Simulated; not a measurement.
# Br6B2, r2SCAN: a self-consistent calculation at fixed positions

Program: an electronic-structure code (development build), plane waves with its own PAW datasets. The cell is a slab in vacuum. It was generated, and needn't be a real material.

## Input

Lengths are in Å, energies in eV and positions fractional. Keys for the starting density, mixing and convergence are left out.

```yaml
crystal:
  lattice:
    - [6.6888, 0.0, 0.0]
    - [-0.689581, 11.131948, 0.0]
    - [0.0, 0.0, 12.16504]
  atoms:
    - { symbol: Br, position: [0.252373, 0.084916, 0.049061] }
    - { symbol: Br, position: [0.72294, 0.901185, 0.122831] }
    - { symbol: Br, position: [0.262097, 0.751018, 0.043995] }
    - { symbol: Br, position: [0.768727, 0.243502, 0.132431] }
    - { symbol: Br, position: [0.247089, 0.41455, 0.04525] }
    - { symbol: Br, position: [0.762909, 0.577618, 0.132745] }
    - { symbol: B, position: [0.258102, 0.752236, 0.215003] }
    - { symbol: B, position: [0.746065, 0.083512, 0.225006] }
kpoints:
  mp_grid: { grid: [3, 2, 1], shift: [0.5, 0.0, 0.0] }
magnetization:
  spin_polarized: false
scf:
  occupations: { method: fermi_dirac }
  lower_state_search: "off"
hamiltonian:
  pseudopotentials: { kind: paw }
  xc: r2scan
basis:
  ecutwfc: 500
```

## Result

- Free energy: -17061.1162 eV per cell, -2132.6395 eV per atom (its zero depends on the PAW datasets)
- Energy extrapolated to zero smearing: -17060.8410 eV per cell
- Valence electrons: 48
- k-points at the start of the run: 4
- Spin: not polarised

Electrons near each atom are the smooth valence density's integral over a sphere (radii in Å: Br 1.40, B 1.15). The spheres may overlap, only waves up to 11 Å⁻¹ are summed, and the values aren't ionic charges.

| Atom | Electrons |
|---|---|
| Br 1 | 5.79 |
| Br 2 | 5.85 |
| Br 3 | 6.02 |
| Br 4 | 5.94 |
| Br 5 | 5.75 |
| Br 6 | 5.79 |
| B 7 | 2.03 |
| B 8 | 2.02 |

Long-wave Fourier components of the smooth valence density, as its integral over the cell times exp(-iG·r), in electrons:

| h k l | d, Å | Re | Im |
|---|---|---|---|
| 0 0 1 | 12.165 | 33.8 | -25.5 |
| 0 1 0 | 11.132 | 2.14 | 1.59 |
| 0 1 1 | 8.213 | 1.80 | -1.36 |
| 0 1 -1 | 8.213 | -0.77 | 2.41 |
| 1 0 0 | 6.676 | -0.43 | -0.31 |
| 0 0 2 | 6.082 | 8.94 | -27.6 |
| 1 -1 0 | 5.888 | -4.06 | 2.97 |
| 1 0 1 | 5.853 | 6.74 | -4.61 |
| 1 0 -1 | 5.853 | -7.43 | -4.86 |
| 1 1 0 | 5.575 | 1.34 | 0.03 |
| 0 2 0 | 5.566 | -1.72 | -1.56 |
| 0 1 2 | 5.338 | -0.60 | -1.33 |
| 0 1 -2 | 5.338 | -1.75 | 0.10 |
| 1 -1 1 | 5.300 | 1.11 | 4.97 |

This state isn't known to be the ground state.
